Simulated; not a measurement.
# PbSr3H, HSE06: a self-consistent calculation at fixed positions

Program: an electronic-structure code (development build), plane waves with its own PAW datasets. The cell is a known structure type with other elements put in, at an estimated volume. It was generated, and needn't be a real material.

## Input

Lengths are in Å, energies in eV and positions fractional. Keys for the starting density, mixing and convergence are left out.

```yaml
crystal:
  lattice:
    - [5.220408, 0.0, 0.0]
    - [0.0, 5.220408, 0.0]
    - [0.0, 0.0, 5.220408]
  atoms:
    - { symbol: Pb, position: [0.5, 0.5, 0.5] }
    - { symbol: Sr, position: [0.5, 0.0, 0.0] }
    - { symbol: Sr, position: [0.0, 0.5, 0.0] }
    - { symbol: Sr, position: [0.0, 0.0, 0.5] }
    - { symbol: H, position: [0.0, 0.0, 0.0] }
kpoints:
  mp_grid: { grid: [2, 2, 2], shift: [0, 0, 0] }
magnetization:
  spin_polarized: false
scf:
  occupations: { method: fermi_dirac }
hamiltonian:
  pseudopotentials: { kind: paw }
  xc: hse06
basis:
  ecutwfc: 420
```

## Result

The hybrid ran on the mesh above. Its free energy and density were then corrected to a 4×4×4 mesh, by adding the change that a PBE run showed between the two meshes.

- Free energy: -22568.2979 eV per cell, -4513.6596 eV per atom (its zero depends on the PAW datasets)
- Valence electrons: 45
- k-points at the start of the run: 4
- Spin: not polarised

Electrons near each atom are the smooth valence density's integral over a sphere (radii in Å: Pb 1.40, Sr 1.40, H 0.66). The spheres may overlap, only waves up to 11 Å⁻¹ are summed, and the values aren't ionic charges.

| Atom | Electrons |
|---|---|
| Pb 1 | 12.11 |
| Sr 2 | 8.05 |
| Sr 3 | 8.05 |
| Sr 4 | 8.05 |
| H 5 | 0.64 |

Long-wave Fourier components of the smooth valence density, as its integral over the cell times exp(-iG·r), in electrons:

| h k l | d, Å | Re | Im |
|---|---|---|---|
| 0 0 1 | 5.220 | -3.16 | 0.00 |
| 0 1 0 | 5.220 | -3.16 | 0.00 |
| 1 0 0 | 5.220 | -3.16 | 0.00 |
| 0 1 1 | 3.691 | 4.30 | 0.00 |
| 0 1 -1 | 3.691 | 4.30 | 0.00 |
| 1 0 1 | 3.691 | 4.30 | 0.00 |
| 1 0 -1 | 3.691 | 4.30 | 0.00 |
| 1 1 0 | 3.691 | 4.30 | 0.00 |
| 1 -1 0 | 3.691 | 4.30 | 0.00 |
| 1 1 1 | 3.014 | -20.6 | 0.00 |
| 1 1 -1 | 3.014 | -20.6 | 0.00 |
| 1 -1 1 | 3.014 | -20.6 | 0.00 |
| 1 -1 -1 | 3.014 | -20.6 | 0.00 |
| 0 0 2 | 2.610 | 18.5 | 0.00 |

This state isn't known to be the ground state.
